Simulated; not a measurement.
# Zr2S2, a composed functional: a self-consistent calculation at fixed positions

Program: an electronic-structure code (development build), plane waves with its own PAW datasets. The cell is a slab in vacuum. It was generated, and needn't be a real material.

## Input

Lengths are in Å, energies in eV and positions fractional. Keys for the starting density, mixing and convergence are left out.

```yaml
crystal:
  lattice:
    - [3.720203, 0.0, 0.0]
    - [-1.861772, -3.220172, 0.0]
    - [0.0, 0.0, 16.593121]
  atoms:
    - { symbol: Zr, position: [0.083548, 0.849259, 0.043321] }
    - { symbol: Zr, position: [0.426762, 0.669962, 0.22094] }
    - { symbol: S, position: [0.750132, 0.232626, 0.136426] }
    - { symbol: S, position: [0.072473, 0.905737, 0.310085] }
kpoints:
  mp_grid: { grid: [6, 6, 1], shift: [0.0, 0.0, 0.0] }
magnetization:
  spin_polarized: false
scf:
  occupations: { method: fermi_dirac }
  lower_state_search: "off"
hamiltonian:
  pseudopotentials: { kind: paw }
  xc: { exchange: b88, correlation: lda }
basis:
  ecutwfc: 420
```

## Result

- Free energy: -10333.6927 eV per cell, -2583.4232 eV per atom (its zero depends on the PAW datasets)
- Energy extrapolated to zero smearing: -10333.6498 eV per cell
- Valence electrons: 36
- k-points at the start of the run: 20
- Spin: not polarised

Electrons near each atom are the smooth valence density's integral over a sphere (radii in Å: Zr 1.40, S 1.32). The spheres may overlap, only waves up to 11 Å⁻¹ are summed, and the values aren't ionic charges.

| Atom | Electrons |
|---|---|
| Zr 1 | 9.92 |
| Zr 2 | 10.23 |
| S 3 | 5.79 |
| S 4 | 5.42 |

Long-wave Fourier components of the smooth valence density, as its integral over the cell times exp(-iG·r), in electrons:

| h k l | d, Å | Re | Im |
|---|---|---|---|
| 0 0 1 | 16.593 | 15.0 | -24.4 |
| 0 0 2 | 8.297 | -5.50 | -11.0 |
| 0 0 3 | 5.531 | 1.90 | 0.53 |
| 0 0 4 | 4.148 | 6.10 | -4.68 |
| 0 0 5 | 3.319 | 2.34 | -6.88 |
| 1 -1 0 | 3.222 | -0.64 | -2.08 |
| 1 0 0 | 3.221 | 2.36 | -4.32 |
| 0 1 0 | 3.220 | 3.39 | 9.47 |
| 1 -1 1 | 3.163 | 0.53 | -3.11 |
| 1 -1 -1 | 3.163 | -4.13 | -4.03 |
| 1 0 1 | 3.162 | 0.48 | 0.47 |
| 1 0 -1 | 3.162 | 5.70 | -2.70 |
| 0 1 1 | 3.161 | 8.39 | 2.81 |
| 0 1 -1 | 3.161 | -3.99 | 3.92 |

This state isn't known to be the ground state.
